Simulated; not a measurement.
# Si4Rh4Gd4, a composed functional: a self-consistent calculation at fixed positions

Program: an electronic-structure code (development build), plane waves with its own PAW datasets. The cell is a known structure type with other elements put in, then strained and with its atoms displaced. It was generated, and needn't be a real material.

## Input

Lengths are in Å, energies in eV and positions fractional. Keys for the starting density, mixing and convergence are left out.

```yaml
crystal:
  lattice:
    - [6.950436, -0.015034, 0.014641]
    - [-0.009409, 4.319534, -0.005956]
    - [0.016286, -0.010585, 7.693436]
  atoms:
    - { symbol: Si, position: [0.782023, 0.23738, 0.605624] }
    - { symbol: Si, position: [0.695457, 0.74932, 0.124379] }
    - { symbol: Si, position: [0.297119, 0.225899, 0.886682] }
    - { symbol: Si, position: [0.225072, 0.725407, 0.397821] }
    - { symbol: Rh, position: [0.168551, 0.217401, 0.551949] }
    - { symbol: Rh, position: [0.359298, 0.759099, 0.035869] }
    - { symbol: Rh, position: [0.639068, 0.281046, 0.952786] }
    - { symbol: Rh, position: [0.854425, 0.743433, 0.458187] }
    - { symbol: Gd, position: [0.520632, 0.212946, 0.287396] }
    - { symbol: Gd, position: [0.978061, 0.740395, 0.783178] }
    - { symbol: Gd, position: [0.010787, 0.306404, 0.199291] }
    - { symbol: Gd, position: [0.491452, 0.738774, 0.690753] }
kpoints:
  mp_grid: { grid: [3, 4, 3], shift: [0.0, 0.0, 0.0] }
magnetization:
  spin_polarized: false
scf:
  occupations: { method: gaussian, width: 0.0113 }
  lower_state_search: standard
hamiltonian:
  pseudopotentials: { kind: paw }
  xc: { exchange: r2scan, correlation: pbe }
basis:
  ecutwfc: 500
```

## Result

- Free energy: -65573.2055 eV per cell, -5464.4338 eV per atom (its zero depends on the PAW datasets)
- Energy extrapolated to zero smearing: -65573.2050 eV per cell
- Valence electrons: 156
- k-points at the start of the run: 19
- Spin: not polarised

Electrons near each atom are the smooth valence density's integral over a sphere (radii in Å: Si 1.40, Rh 1.40, Gd 1.40). The spheres may overlap, only waves up to 11 Å⁻¹ are summed, and the values aren't ionic charges.

| Atom | Electrons |
|---|---|
| Si 1 | 3.49 |
| Si 2 | 3.58 |
| Si 3 | 3.57 |
| Si 4 | 3.49 |
| Rh 5 | 16.31 |
| Rh 6 | 16.42 |
| Rh 7 | 16.40 |
| Rh 8 | 16.40 |
| Gd 9 | 15.99 |
| Gd 10 | 15.94 |
| Gd 11 | 15.88 |
| Gd 12 | 15.94 |

Long-wave Fourier components of the smooth valence density, as its integral over the cell times exp(-iG·r), in electrons:

| h k l | d, Å | Re | Im |
|---|---|---|---|
| 0 0 1 | 7.693 | -1.38 | 1.74 |
| 1 0 0 | 6.950 | -3.69 | 0.91 |
| 1 0 1 | 5.168 | -17.6 | 0.79 |
| 1 0 -1 | 5.147 | -20.0 | 0.10 |
| 0 1 0 | 4.319 | -2.81 | 1.67 |
| 0 0 2 | 3.847 | 2.31 | -5.09 |
| 0 1 -1 | 3.771 | 23.2 | -3.20 |
| 0 1 1 | 3.762 | -33.3 | -2.60 |
| 1 -1 0 | 3.676 | -3.38 | -6.00 |
| 1 1 0 | 3.662 | -6.64 | -2.60 |
| 2 0 0 | 3.475 | 26.8 | 1.18 |
| 1 0 2 | 3.372 | -19.7 | -3.23 |
| 1 0 -2 | 3.360 | 13.3 | -2.31 |
| 1 -1 1 | 3.323 | -29.1 | 10.0 |

This state isn't known to be the ground state.
